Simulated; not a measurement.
# S4TiZr, r2SCAN: a self-consistent calculation at fixed positions

Program: an electronic-structure code (development build), plane waves with its own PAW datasets. The cell is a known structure type with other elements put in, then strained and with its atoms displaced. It was generated, and needn't be a real material.

## Input

Lengths are in Å, energies in eV and positions fractional. Keys for the starting density, mixing and convergence are left out.

```yaml
crystal:
  lattice:
    - [5.888802, 0.020091, -0.157767]
    - [0.012084, 3.551331, -0.041128]
    - [-0.160353, -0.069499, 6.030743]
  atoms:
    - { symbol: S, position: [0.239568, 0.982288, 0.337519] }
    - { symbol: S, position: [0.746122, 0.98182, 0.672013] }
    - { symbol: Ti, position: [0.005986, 0.001628, 0.989644] }
    - { symbol: S, position: [0.246382, 0.518002, 0.831733] }
    - { symbol: S, position: [0.759316, 0.491323, 0.157161] }
    - { symbol: Zr, position: [0.978927, 0.498665, 0.502102] }
kpoints:
  mp_grid: { grid: [3, 5, 3], shift: [0.5, 0.5, 0.0] }
magnetization:
  spin_polarized: true
scf:
  occupations: { method: methfessel_paxton, width: 0.0182 }
hamiltonian:
  pseudopotentials: { kind: paw }
  xc: r2scan
basis:
  ecutwfc: 500
```

## Result

- Free energy: -10332.0417 eV per cell, -1722.0070 eV per atom (its zero depends on the PAW datasets)
- Energy extrapolated to zero smearing: -10332.0417 eV per cell
- Valence electrons: 48
- k-points at the start of the run: 23
- Spin: collinear, with every site's spin moment under 0.01 μB

Electrons near each atom are the smooth valence density's integral over a sphere (radii in Å: S 1.32, Ti 1.40, Zr 1.40). The spheres may overlap, only waves up to 11 Å⁻¹ are summed, and the values aren't ionic charges.

| Atom | Electrons |
|---|---|
| S 1 | 5.40 |
| S 2 | 5.48 |
| Ti 3 | 10.87 |
| S 4 | 5.39 |
| S 5 | 5.42 |
| Zr 6 | 10.18 |

Long-wave Fourier components of the smooth valence density, as its integral over the cell times exp(-iG·r), in electrons:

| h k l | d, Å | Re | Im |
|---|---|---|---|
| 0 0 1 | 6.023 | 0.78 | 1.08 |
| 1 0 0 | 5.882 | 20.2 | 0.86 |
| 1 0 -1 | 4.325 | 1.14 | -1.21 |
| 1 0 1 | 4.101 | 0.93 | -0.64 |
| 0 1 0 | 3.551 | 1.10 | 0.83 |
| 0 1 -1 | 3.090 | 8.16 | -0.68 |
| 1 1 0 | 3.048 | 1.69 | -1.12 |
| 1 -1 0 | 3.032 | 0.80 | -0.98 |
| 0 1 1 | 3.029 | 7.25 | 0.13 |
| 0 0 2 | 3.012 | 7.80 | 0.76 |
| 2 0 0 | 2.941 | 2.53 | 0.71 |
| 1 1 -1 | 2.773 | 19.8 | 0.44 |
| 1 0 -2 | 2.740 | 3.73 | -0.35 |
| 1 -1 -1 | 2.717 | 18.7 | -0.14 |

This state isn't known to be the ground state.
